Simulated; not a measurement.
# Zn2Al4O8, r2SCAN: a self-consistent calculation at fixed positions

Program: an electronic-structure code (development build), plane waves with its own PAW datasets. The cell is a known structure type with other elements put in, at an estimated volume, with no exact symmetry. It was generated, and needn't be a real material.

## Input

Lengths are in Å, energies in eV and positions fractional. Keys for the starting density, mixing and convergence are left out.

```yaml
crystal:
  lattice:
    - [0.00919687, 3.9777788, 3.95690032]
    - [3.94433393, 0.00168676, 3.96441142]
    - [3.94435687, 3.98531284, 0.00166282]
  atoms:
    - { symbol: Zn, position: [0.13217, 0.134636, 0.109946] }
    - { symbol: Zn, position: [0.887818, 0.879652, 0.875449] }
    - { symbol: Al, position: [0.500514, 0.512938, 0.471884] }
    - { symbol: Al, position: [0.994771, 0.508384, 0.501508] }
    - { symbol: Al, position: [0.509668, 0.483275, 0.988946] }
    - { symbol: Al, position: [0.508125, 0.022705, 0.465036] }
    - { symbol: O, position: [0.279237, 0.264767, 0.235871] }
    - { symbol: O, position: [0.290277, 0.698649, 0.756979] }
    - { symbol: O, position: [0.266705, 0.27672, 0.686378] }
    - { symbol: O, position: [0.737636, 0.291234, 0.722657] }
    - { symbol: O, position: [0.698624, 0.271914, 0.264007] }
    - { symbol: O, position: [0.745867, 0.706787, 0.747597] }
    - { symbol: O, position: [0.268599, 0.729197, 0.239035] }
    - { symbol: O, position: [0.74143, 0.726385, 0.293076] }
kpoints:
  mp_grid: { grid: [4, 4, 4], shift: [0.5, 0.0, 0.5] }
magnetization:
  spin_polarized: false
scf:
  occupations: { method: fermi_dirac }
  lower_state_search: "off"
hamiltonian:
  pseudopotentials: { kind: paw }
  xc: r2scan
basis:
  ecutwfc: 500
```

## Result

- Free energy: -13379.7270 eV per cell, -955.6948 eV per atom (its zero depends on the PAW datasets)
- Energy extrapolated to zero smearing: -13379.7270 eV per cell
- Valence electrons: 84
- k-points at the start of the run: 32
- Spin: not polarised

Electrons near each atom are the smooth valence density's integral over a sphere (radii in Å: Zn 1.40, Al 1.40, O 0.95). The spheres may overlap, only waves up to 11 Å⁻¹ are summed, and the values aren't ionic charges.

| Atom | Electrons |
|---|---|
| Zn 1 | 12.24 |
| Zn 2 | 12.17 |
| Al 3 | 4.61 |
| Al 4 | 4.40 |
| Al 5 | 4.89 |
| Al 6 | 4.11 |
| O 7 | 5.99 |
| O 8 | 5.94 |
| O 9 | 5.97 |
| O 10 | 5.97 |
| O 11 | 6.03 |
| O 12 | 5.95 |
| O 13 | 5.94 |
| O 14 | 5.99 |

Long-wave Fourier components of the smooth valence density, as the integral over the cell of the density times exp(-iG·r), in electrons:

| h k l | d, Å | Re | Im |
|---|---|---|---|
| 1 1 1 | 4.577 | -6.02 | 1.07 |
| 0 1 0 | 4.575 | 2.88 | -0.98 |
| 0 0 1 | 4.575 | 8.18 | 0.10 |
| 1 0 0 | 4.563 | 5.49 | -0.70 |
| 1 0 1 | 3.981 | 0.65 | -0.36 |
| 1 1 0 | 3.960 | 0.64 | 0.90 |
| 0 1 1 | 3.940 | 0.87 | -0.81 |
| 0 1 -1 | 2.809 | 17.2 | 2.42 |
| 2 1 1 | 2.805 | -17.1 | 2.53 |
| 1 1 2 | 2.803 | -17.2 | 0.78 |
| 1 -1 0 | 2.797 | 17.6 | -1.96 |
| 1 2 1 | 2.796 | -17.0 | 1.12 |
| 1 0 -1 | 2.790 | 17.1 | -4.40 |
| 1 0 2 | 2.399 | -10.1 | -0.73 |

This state isn't known to be the ground state.
